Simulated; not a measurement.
# Te8Sm2La2, BLYP: a self-consistent calculation at fixed positions

Program: an electronic-structure code (development build), plane waves with its own PAW datasets. The cell is a known structure type with other elements put in, then strained and with its atoms displaced. It was generated, and needn't be a real material.

## Input

Lengths are in Å, energies in eV and positions fractional. Keys for the starting density, mixing and convergence are left out.

```yaml
crystal:
  lattice:
    - [-1.601882, 0.037907, 8.113082]
    - [7.101976, 0.065188, -0.026982]
    - [2.814975, 7.003444, 4.088895]
  atoms:
    - { symbol: Te, position: [0.896094, 0.608528, 0.865593] }
    - { symbol: Te, position: [0.270678, 0.969355, 0.901692] }
    - { symbol: Te, position: [0.159874, 0.414119, 0.096266] }
    - { symbol: Te, position: [0.797202, 0.072617, 0.071581] }
    - { symbol: Sm, position: [0.876279, 0.613626, 0.272962] }
    - { symbol: Sm, position: [0.135345, 0.36202, 0.676421] }
    - { symbol: La, position: [0.5218, 0.720247, 0.986558] }
    - { symbol: La, position: [0.479374, 0.246021, 0.034423] }
    - { symbol: Te, position: [0.387366, 0.363747, 0.358726] }
    - { symbol: Te, position: [0.216337, 0.797551, 0.317818] }
    - { symbol: Te, position: [0.514171, 0.601094, 0.71462] }
    - { symbol: Te, position: [0.790425, 0.240698, 0.625052] }
kpoints:
  mp_grid: { grid: [3, 3, 3], shift: [0.5, 0.5, 0.0] }
magnetization:
  spin_polarized: false
scf:
  occupations: { method: fermi_dirac, width: 0.1026 }
  lower_state_search: "off"
hamiltonian:
  pseudopotentials: { kind: paw }
  xc: blyp
basis:
  ecutwfc: 420
```

## Result

- Free energy: -85045.5125 eV per cell, -7087.1260 eV per atom (its zero depends on the PAW datasets)
- Energy extrapolated to zero smearing: -85044.9492 eV per cell
- Valence electrons: 182
- k-points at the start of the run: 14
- Spin: not polarised

Electrons near each atom are the smooth valence density's integral over a sphere (radii in Å: Te 1.40, Sm 1.40, La 1.40). The spheres may overlap, only waves up to 11 Å⁻¹ are summed, and the values aren't ionic charges.

| Atom | Electrons |
|---|---|
| Te 1 | 14.16 |
| Te 2 | 14.19 |
| Te 3 | 14.24 |
| Te 4 | 14.19 |
| Sm 5 | 13.67 |
| Sm 6 | 13.79 |
| La 7 | 8.50 |
| La 8 | 8.45 |
| Te 9 | 14.39 |
| Te 10 | 14.24 |
| Te 11 | 14.31 |
| Te 12 | 14.21 |

Long-wave Fourier components of the smooth valence density, as its integral over the cell times exp(-iG·r), in electrons:

| h k l | d, Å | Re | Im |
|---|---|---|---|
| 1 0 1 | 7.043 | -12.1 | -3.28 |
| 1 0 0 | 6.963 | 4.34 | -12.7 |
| 0 0 1 | 6.951 | 26.7 | 2.14 |
| 0 1 1 | 6.277 | 21.5 | 5.35 |
| 0 1 0 | 6.173 | -31.9 | -6.32 |
| 1 -1 0 | 5.887 | -5.57 | 3.05 |
| 1 1 1 | 4.830 | 15.8 | 0.42 |
| 1 -1 -1 | 4.510 | 9.36 | -1.95 |
| 1 -1 1 | 4.475 | -13.5 | 0.84 |
| 2 0 1 | 4.053 | 10.3 | 14.3 |
| 1 0 2 | 4.046 | 12.4 | -2.99 |
| 1 1 2 | 4.009 | 13.3 | 1.10 |
| 1 0 -1 | 4.000 | 12.2 | 5.22 |
| 1 1 0 | 3.926 | -3.71 | 2.18 |

This state isn't known to be the ground state.
